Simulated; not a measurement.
# C3O2H6, B3LYP: a self-consistent calculation at fixed positions

Program: an electronic-structure code (development build), plane waves with its own PAW datasets. The system is an isolated atom, molecule or cluster in a periodic box.

## Input

Lengths are in Å, energies in eV and positions fractional. Keys for the starting density, mixing and convergence are left out.

```yaml
crystal:
  lattice:
    - [15.166592, 0.0, 0.0]
    - [0.0, 14.07114, 0.0]
    - [0.0, 0.0, 15.598572]
  atoms:
    - { symbol: C, position: [0.442375621, 0.494990982, 0.389901284] }
    - { symbol: O, position: [0.381882654, 0.438064766, 0.371306964] }
    - { symbol: O, position: [0.524905397, 0.458829298, 0.421284848] }
    - { symbol: C, position: [0.548626436, 0.515160259, 0.492499281] }
    - { symbol: C, position: [0.49457886, 0.487686912, 0.572525067] }
    - { symbol: H, position: [0.432704566, 0.569771022, 0.384466101] }
    - { symbol: H, position: [0.537876394, 0.588387412, 0.480697167] }
    - { symbol: H, position: [0.618117346, 0.503874606, 0.508197075] }
    - { symbol: H, position: [0.490356932, 0.411612588, 0.57650183] }
    - { symbol: H, position: [0.525196705, 0.514511694, 0.628693036] }
    - { symbol: H, position: [0.428138994, 0.516420035, 0.567475206] }
kpoints:
  mp_grid: { grid: [1, 1, 1], shift: [0, 0, 0] }
magnetization:
  spin_polarized: false
scf:
  occupations: { method: fermi_dirac, width: 0.0686 }
hamiltonian:
  pseudopotentials: { kind: paw }
  xc: b3lyp
basis:
  ecutwfc: 420
```

## Result

- Free energy: -1990.6953 eV per cell, -180.9723 eV per atom (its zero depends on the PAW datasets)
- Valence electrons: 30
- k-points at the start of the run: 1
- Spin: not polarised

Electrons near each atom are the smooth valence density's integral over a sphere (radii in Å: C 1.06, O 0.95, H 0.66). The spheres may overlap, only waves up to 11 Å⁻¹ are summed, and the values aren't ionic charges.

| Atom | Electrons |
|---|---|
| C 1 | 5.02 |
| O 2 | 5.87 |
| O 3 | 5.94 |
| C 4 | 4.83 |
| C 5 | 4.68 |
| H 6 | 0.90 |
| H 7 | 0.94 |
| H 8 | 0.89 |
| H 9 | 0.90 |
| H 10 | 0.92 |
| H 11 | 0.89 |

Long-wave Fourier components of the smooth valence density, as its integral over the cell times exp(-iG·r), in electrons:

| h k l | d, Å | Re | Im |
|---|---|---|---|
| 0 0 1 | 15.599 | -24.9 | -7.33 |
| 1 0 0 | 15.167 | -26.9 | -3.37 |
| 0 1 0 | 14.071 | -28.3 | -3.42 |
| 1 0 1 | 10.874 | 19.0 | 7.59 |
| 1 0 -1 | 10.874 | 25.8 | -4.10 |
| 0 1 1 | 10.448 | 21.5 | 9.23 |
| 0 1 -1 | 10.448 | 25.4 | -4.29 |
| 1 1 0 | 10.315 | 23.9 | 5.82 |
| 1 -1 0 | 10.315 | 26.8 | 0.22 |
| 1 1 1 | 8.604 | -15.6 | -8.05 |
| 1 1 -1 | 8.604 | -24.8 | 0.85 |
| 1 -1 1 | 8.604 | -20.6 | -5.82 |
| 1 -1 -1 | 8.604 | -23.9 | 6.88 |
| 0 0 2 | 7.799 | 12.4 | 10.3 |

This state isn't known to be the ground state.
